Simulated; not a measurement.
# Hf4Sr2, a composed functional: a self-consistent calculation at fixed positions

Program: an electronic-structure code (development build), plane waves with its own PAW datasets. The cell is a known structure type with other elements put in, at an estimated volume. It was generated, and needn't be a real material.

## Input

Lengths are in Å, energies in eV and positions fractional. Keys for the starting density, mixing and convergence are left out.

```yaml
crystal:
  lattice:
    - [0.0, 4.133301, 4.133301]
    - [4.133301, 0.0, 4.133301]
    - [4.133301, 4.133301, 0.0]
  atoms:
    - { symbol: Hf, position: [0.625, 0.625, 0.625] }
    - { symbol: Hf, position: [0.125, 0.625, 0.625] }
    - { symbol: Hf, position: [0.625, 0.625, 0.125] }
    - { symbol: Hf, position: [0.625, 0.125, 0.625] }
    - { symbol: Sr, position: [0.0, 0.0, 0.0] }
    - { symbol: Sr, position: [0.25, 0.25, 0.25] }
kpoints:
  mp_grid: { grid: [4, 4, 4], shift: [0.0, 0.0, 0.0] }
magnetization:
  spin_polarized: false
scf:
  occupations: { method: fermi_dirac }
  lower_state_search: "off"
hamiltonian:
  pseudopotentials: { kind: paw }
  xc:
    exchange: { pbe: { weight: 1.0, kappa: 0.498, mu: 0.273 } }
    correlation: pbesol
basis:
  ecutwfc: 420
```

## Result

- Free energy: -70289.5943 eV per cell, -11714.9324 eV per atom (its zero depends on the PAW datasets)
- Energy extrapolated to zero smearing: -70289.4234 eV per cell
- Valence electrons: 124
- k-points at the start of the run: 8
- Spin: not polarised

Electrons near each atom are the smooth valence density's integral over a sphere (radii in Å: Hf 1.40, Sr 1.40). The spheres may overlap, only waves up to 11 Å⁻¹ are summed, and the values aren't ionic charges.

| Atom | Electrons |
|---|---|
| Hf 1 | 24.31 |
| Hf 2 | 24.31 |
| Hf 3 | 24.31 |
| Hf 4 | 24.31 |
| Sr 5 | 8.24 |
| Sr 6 | 8.24 |

Long-wave Fourier components of the smooth valence density, as its integral over the cell times exp(-iG·r), in electrons:

| h k l | d, Å | Re | Im |
|---|---|---|---|
| 0 0 1 | 4.773 | -23.8 | 23.8 |
| 0 1 0 | 4.773 | -23.8 | 23.8 |
| 1 0 0 | 4.773 | -23.8 | 23.8 |
| 1 1 1 | 4.773 | -23.8 | -23.8 |
| 0 1 -1 | 2.923 | 9.08 | 0.00 |
| 1 0 -1 | 2.923 | 9.08 | 0.00 |
| 1 1 2 | 2.923 | 9.08 | 0.00 |
| 1 2 1 | 2.923 | 9.08 | 0.00 |
| 1 -1 0 | 2.923 | 9.08 | 0.00 |
| 2 1 1 | 2.923 | 9.08 | 0.00 |
| 0 1 2 | 2.493 | 25.0 | 25.0 |
| 0 2 1 | 2.493 | 25.0 | 25.0 |
| 1 0 2 | 2.493 | 25.0 | 25.0 |
| 1 1 -1 | 2.493 | 25.0 | -25.0 |

This state isn't known to be the ground state.
